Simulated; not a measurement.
# Mg4Na4Sb4, revPBE: a self-consistent calculation at fixed positions

Program: an electronic-structure code (development build), plane waves with its own PAW datasets. The cell is strained, with displaced atoms. It was generated, and needn't be a real material.

## Input

Lengths are in Å, energies in eV and positions fractional. Keys for the starting density, mixing and convergence are left out.

```yaml
crystal:
  lattice:
    - [4.757504, 0.074505, -7.696552]
    - [-0.043097, 4.536433, -0.071624]
    - [4.512814, -0.1607, 7.547528]
  atoms:
    - { symbol: Mg, position: [0.992835, 0.995476, 0.005] }
    - { symbol: Mg, position: [0.465869, 0.993008, 0.47582] }
    - { symbol: Mg, position: [0.235275, 0.518206, 0.239576] }
    - { symbol: Mg, position: [0.763194, 0.481961, 0.78046] }
    - { symbol: Na, position: [0.437506, 0.012648, 0.069078] }
    - { symbol: Na, position: [0.944347, 0.992332, 0.552907] }
    - { symbol: Na, position: [0.322041, 0.514024, 0.699031] }
    - { symbol: Na, position: [0.813599, 0.492029, 0.179501] }
    - { symbol: Sb, position: [0.110321, 0.043332, 0.323576] }
    - { symbol: Sb, position: [0.653459, 0.972509, 0.860395] }
    - { symbol: Sb, position: [0.085313, 0.512807, 0.847363] }
    - { symbol: Sb, position: [0.595228, 0.480813, 0.353891] }
kpoints:
  mp_grid: { grid: [3, 4, 3], shift: [0.0, 0.0, 0.5] }
magnetization:
  spin_polarized: false
scf:
  occupations: { method: fermi_dirac }
  lower_state_search: "off"
hamiltonian:
  pseudopotentials: { kind: paw }
  xc: revpbe
basis:
  ecutwfc: 420
```

## Result

- Free energy: -39624.2913 eV per cell, -3302.0243 eV per atom (its zero depends on the PAW datasets)
- Energy extrapolated to zero smearing: -39624.2881 eV per cell
- Valence electrons: 136
- k-points at the start of the run: 19
- Spin: not polarised

Electrons near each atom are the smooth valence density's integral over a sphere (radii in Å: Mg 1.40, Na 1.40, Sb 1.40). The spheres may overlap, only waves up to 11 Å⁻¹ are summed, and the values aren't ionic charges.

| Atom | Electrons |
|---|---|
| Mg 1 | 9.13 |
| Mg 2 | 8.86 |
| Mg 3 | 8.96 |
| Mg 4 | 9.05 |
| Na 5 | 8.24 |
| Na 6 | 8.22 |
| Na 7 | 8.21 |
| Na 8 | 8.26 |
| Sb 9 | 13.36 |
| Sb 10 | 13.32 |
| Sb 11 | 13.25 |
| Sb 12 | 13.18 |

Long-wave Fourier components of the smooth valence density, as the integral over the cell of the density times exp(-iG·r), in electrons:

| h k l | d, Å | Re | Im |
|---|---|---|---|
| 1 0 0 | 8.033 | 4.76 | 1.59 |
| 0 0 1 | 7.804 | 5.36 | -3.67 |
| 1 0 -1 | 7.616 | 21.8 | 2.24 |
| 1 0 1 | 4.633 | -0.85 | 8.46 |
| 0 1 0 | 4.534 | -0.36 | -0.97 |
| 2 0 -1 | 4.515 | -1.16 | 2.28 |
| 1 0 -2 | 4.393 | 2.97 | 4.81 |
| 2 0 0 | 4.016 | 8.18 | -16.4 |
| 0 1 -1 | 3.977 | 4.82 | 6.14 |
| 1 1 -1 | 3.951 | 3.70 | 22.2 |
| 1 -1 0 | 3.949 | 0.68 | 0.93 |
| 1 1 0 | 3.948 | 1.00 | -1.35 |
| 0 0 2 | 3.902 | -14.8 | 23.7 |
| 0 1 1 | 3.866 | -5.78 | -1.40 |

This state isn't known to be the ground state.
